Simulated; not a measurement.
# Se4Mg2Tl2, PBE: a self-consistent calculation at fixed positions

Program: an electronic-structure code (development build), plane waves with its own PAW datasets. The cell is a known structure type with other elements put in, then strained and with its atoms displaced. It was generated, and needn't be a real material.

## Input

Lengths are in Å, energies in eV and positions fractional. Keys for the starting density, mixing and convergence are left out.

```yaml
crystal:
  lattice:
    - [3.935045, -0.019483, 0.019639]
    - [-0.020975, 4.300213, 0.020986]
    - [0.056379, 0.055964, 11.48387]
  atoms:
    - { symbol: Se, position: [0.017645, 0.459113, 0.273495] }
    - { symbol: Se, position: [0.520293, 0.459726, 0.785114] }
    - { symbol: Se, position: [0.00773, 0.500466, 0.734603] }
    - { symbol: Se, position: [0.508, 0.461693, 0.22533] }
    - { symbol: Mg, position: [0.995522, 0.001987, 0.001559] }
    - { symbol: Mg, position: [0.508629, 0.023402, 0.505668] }
    - { symbol: Tl, position: [0.533634, 0.463335, 0.012083] }
    - { symbol: Tl, position: [0.000589, 0.492727, 0.509549] }
kpoints:
  mp_grid: { grid: [5, 4, 2], shift: [0.0, 0.5, 0.0] }
magnetization:
  spin_polarized: false
scf:
  occupations: { method: fermi_dirac }
  lower_state_search: "off"
hamiltonian:
  pseudopotentials: { kind: paw }
  xc: pbe
basis:
  ecutwfc: 420
```

## Result

- Free energy: -48602.5361 eV per cell, -6075.3170 eV per atom (its zero depends on the PAW datasets)
- Energy extrapolated to zero smearing: -48602.4933 eV per cell
- Valence electrons: 110
- k-points at the start of the run: 20
- Spin: not polarised

Electrons near each atom are the smooth valence density's integral over a sphere (radii in Å: Se 1.40, Mg 1.40, Tl 1.40). The spheres may overlap, only waves up to 11 Å⁻¹ are summed, and the values aren't ionic charges.

| Atom | Electrons |
|---|---|
| Se 1 | 15.90 |
| Se 2 | 15.87 |
| Se 3 | 15.88 |
| Se 4 | 15.99 |
| Mg 5 | 8.88 |
| Mg 6 | 8.85 |
| Tl 7 | 11.59 |
| Tl 8 | 11.51 |

Long-wave Fourier components of the smooth valence density, as its integral over the cell times exp(-iG·r), in electrons:

| h k l | d, Å | Re | Im |
|---|---|---|---|
| 0 0 1 | 11.483 | 1.99 | -0.04 |
| 0 0 2 | 5.742 | -14.9 | -0.57 |
| 0 1 0 | 4.300 | -53.0 | -13.4 |
| 0 1 1 | 4.040 | -4.42 | -1.24 |
| 0 1 -1 | 4.014 | 1.97 | -1.29 |
| 1 0 0 | 3.935 | 0.26 | 2.69 |
| 0 0 3 | 3.828 | -4.35 | 0.81 |
| 1 0 1 | 3.734 | -10.5 | 3.43 |
| 1 0 -1 | 3.711 | -7.40 | 1.19 |
| 0 1 2 | 3.458 | 43.8 | 3.79 |
| 0 1 -2 | 3.426 | 41.9 | 5.78 |
| 1 0 2 | 3.261 | -0.66 | 2.39 |
| 1 0 -2 | 3.231 | -0.82 | 1.70 |
| 1 -1 0 | 2.917 | -1.12 | -5.61 |

This state isn't known to be the ground state.
